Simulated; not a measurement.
# Fe2V4O8, r2SCAN: a self-consistent calculation at fixed positions

Program: an electronic-structure code (development build), plane waves with its own PAW datasets. The cell is strained, with displaced atoms. It was generated, and needn't be a real material.

## Input

Lengths are in Å, energies in eV and positions fractional. Keys for the starting density, mixing and convergence are left out.

```yaml
crystal:
  lattice:
    - [-0.053254, 4.097014, 4.161232]
    - [4.249596, 0.080403, 4.027575]
    - [4.455671, 4.169432, -0.125671]
  atoms:
    - { symbol: Fe, position: [0.013548, 0.986383, 0.97135] }
    - { symbol: Fe, position: [0.242539, 0.220728, 0.280992] }
    - { symbol: V, position: [0.609039, 0.626892, 0.622413] }
    - { symbol: V, position: [0.133886, 0.629356, 0.633927] }
    - { symbol: V, position: [0.627935, 0.622303, 0.118281] }
    - { symbol: V, position: [0.651297, 0.114687, 0.622138] }
    - { symbol: O, position: [0.376297, 0.404554, 0.396304] }
    - { symbol: O, position: [0.427892, 0.884871, 0.845219] }
    - { symbol: O, position: [0.382672, 0.392723, 0.824611] }
    - { symbol: O, position: [0.840078, 0.403101, 0.872524] }
    - { symbol: O, position: [0.838704, 0.37031, 0.380686] }
    - { symbol: O, position: [0.852008, 0.823414, 0.893116] }
    - { symbol: O, position: [0.409261, 0.80771, 0.392178] }
    - { symbol: O, position: [0.856501, 0.875604, 0.400635] }
kpoints:
  mp_grid: { grid: [4, 4, 4], shift: [0.5, 0.5, 0.0] }
magnetization:
  spin_polarized: false
scf:
  occupations: { method: fermi_dirac }
  lower_state_search: "off"
hamiltonian:
  pseudopotentials: { kind: paw }
  xc: r2scan
basis:
  ecutwfc: 500
```

## Result

- Free energy: -25190.5140 eV per cell, -1799.3224 eV per atom (its zero depends on the PAW datasets)
- Energy extrapolated to zero smearing: -25190.2165 eV per cell
- Valence electrons: 132
- k-points at the start of the run: 32
- Spin: not polarised

Electrons near each atom are the smooth valence density's integral over a sphere (radii in Å: Fe 1.40, V 1.40, O 0.95). The spheres may overlap, only waves up to 11 Å⁻¹ are summed, and the values aren't ionic charges.

| Atom | Electrons |
|---|---|
| Fe 1 | 15.65 |
| Fe 2 | 15.57 |
| V 3 | 13.20 |
| V 4 | 13.10 |
| V 5 | 13.35 |
| V 6 | 13.26 |
| O 7 | 5.75 |
| O 8 | 5.80 |
| O 9 | 5.81 |
| O 10 | 5.74 |
| O 11 | 5.81 |
| O 12 | 5.88 |
| O 13 | 5.89 |
| O 14 | 5.70 |

Long-wave Fourier components of the smooth valence density, as the integral over the cell of the density times exp(-iG·r), in electrons:

| h k l | d, Å | Re | Im |
|---|---|---|---|
| 0 0 1 | 5.003 | -7.11 | 7.49 |
| 1 0 0 | 4.894 | -5.14 | 5.12 |
| 1 1 1 | 4.818 | -8.86 | -1.79 |
| 0 1 0 | 4.697 | -2.61 | 6.88 |
| 0 1 1 | 4.371 | -1.80 | 3.67 |
| 1 1 0 | 4.152 | 2.57 | -3.06 |
| 1 0 1 | 4.091 | 3.04 | 3.12 |
| 1 0 -1 | 3.106 | 23.2 | 3.14 |
| 1 1 2 | 3.042 | 23.0 | -0.80 |
| 1 -1 0 | 2.934 | 23.7 | 1.33 |
| 1 2 1 | 2.923 | 23.6 | 1.47 |
| 2 1 1 | 2.919 | 24.1 | 1.29 |
| 0 1 -1 | 2.909 | 22.1 | 3.48 |
| 0 1 2 | 2.680 | 21.6 | 24.2 |

This state isn't known to be the ground state. Spin polarisation was switched off, and a magnetic state may lie much lower.
